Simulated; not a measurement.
# Cs2TiKAs6, RPBE: a self-consistent calculation at fixed positions

Program: an electronic-structure code (development build), plane waves with its own PAW datasets. The cell is a known structure type with other elements put in, at an estimated volume. It was generated, and needn't be a real material.

## Input

Lengths are in Å, energies in eV and positions fractional. Keys for the starting density, mixing and convergence are left out.

```yaml
crystal:
  lattice:
    - [0.0, 4.989339, 4.989339]
    - [4.989339, 0.0, 4.989339]
    - [4.989339, 4.989339, 0.0]
  atoms:
    - { symbol: Cs, position: [0.25, 0.25, 0.25] }
    - { symbol: Cs, position: [0.75, 0.75, 0.75] }
    - { symbol: Ti, position: [0.0, 0.0, 0.0] }
    - { symbol: K, position: [0.5, 0.5, 0.5] }
    - { symbol: As, position: [0.784, 0.216, 0.216] }
    - { symbol: As, position: [0.216, 0.784, 0.216] }
    - { symbol: As, position: [0.216, 0.784, 0.784] }
    - { symbol: As, position: [0.784, 0.216, 0.784] }
    - { symbol: As, position: [0.216, 0.216, 0.784] }
    - { symbol: As, position: [0.784, 0.784, 0.216] }
kpoints:
  mp_grid: { grid: [3, 3, 3], shift: [0.0, 0.0, 0.0] }
magnetization:
  spin_polarized: false
scf:
  occupations: { method: fermi_dirac }
  lower_state_search: "off"
hamiltonian:
  pseudopotentials: { kind: paw }
  xc: rpbe
basis:
  ecutwfc: 420
```

## Result

- Free energy: -44572.3861 eV per cell, -4457.2386 eV per atom (its zero depends on the PAW datasets)
- Energy extrapolated to zero smearing: -44572.2657 eV per cell
- Valence electrons: 129
- k-points at the start of the run: 4
- Spin: not polarised

Electrons near each atom are the smooth valence density's integral over a sphere (radii in Å: Cs 1.40, Ti 1.40, K 1.40, As 1.40). The spheres may overlap, only waves up to 11 Å⁻¹ are summed, and the values aren't ionic charges.

| Atom | Electrons |
|---|---|
| Cs 1 | 6.72 |
| Cs 2 | 6.72 |
| Ti 3 | 12.99 |
| K 4 | 8.13 |
| As 5 | 14.14 |
| As 6 | 14.14 |
| As 7 | 14.14 |
| As 8 | 14.14 |
| As 9 | 14.14 |
| As 10 | 14.14 |

Long-wave Fourier components of the smooth valence density, as its integral over the cell times exp(-iG·r), in electrons:

| h k l | d, Å | Re | Im |
|---|---|---|---|
| 0 0 1 | 5.761 | 19.8 | 0.00 |
| 0 1 0 | 5.761 | 19.8 | 0.00 |
| 1 0 0 | 5.761 | 19.8 | 0.00 |
| 1 1 1 | 5.761 | 19.8 | 0.00 |
| 0 1 1 | 4.989 | 33.1 | 0.00 |
| 1 0 1 | 4.989 | 33.1 | 0.00 |
| 1 1 0 | 4.989 | 33.1 | 0.00 |
| 1 2 1 | 3.528 | 3.93 | 0.00 |
| 2 1 1 | 3.528 | 3.93 | 0.00 |
| 0 1 -1 | 3.528 | 3.93 | 0.00 |
| 1 0 -1 | 3.528 | 3.93 | 0.00 |
| 1 1 2 | 3.528 | 3.93 | 0.00 |
| 1 -1 0 | 3.528 | 3.93 | 0.00 |
| 0 1 2 | 3.009 | -1.13 | 0.00 |

This state isn't known to be the ground state.
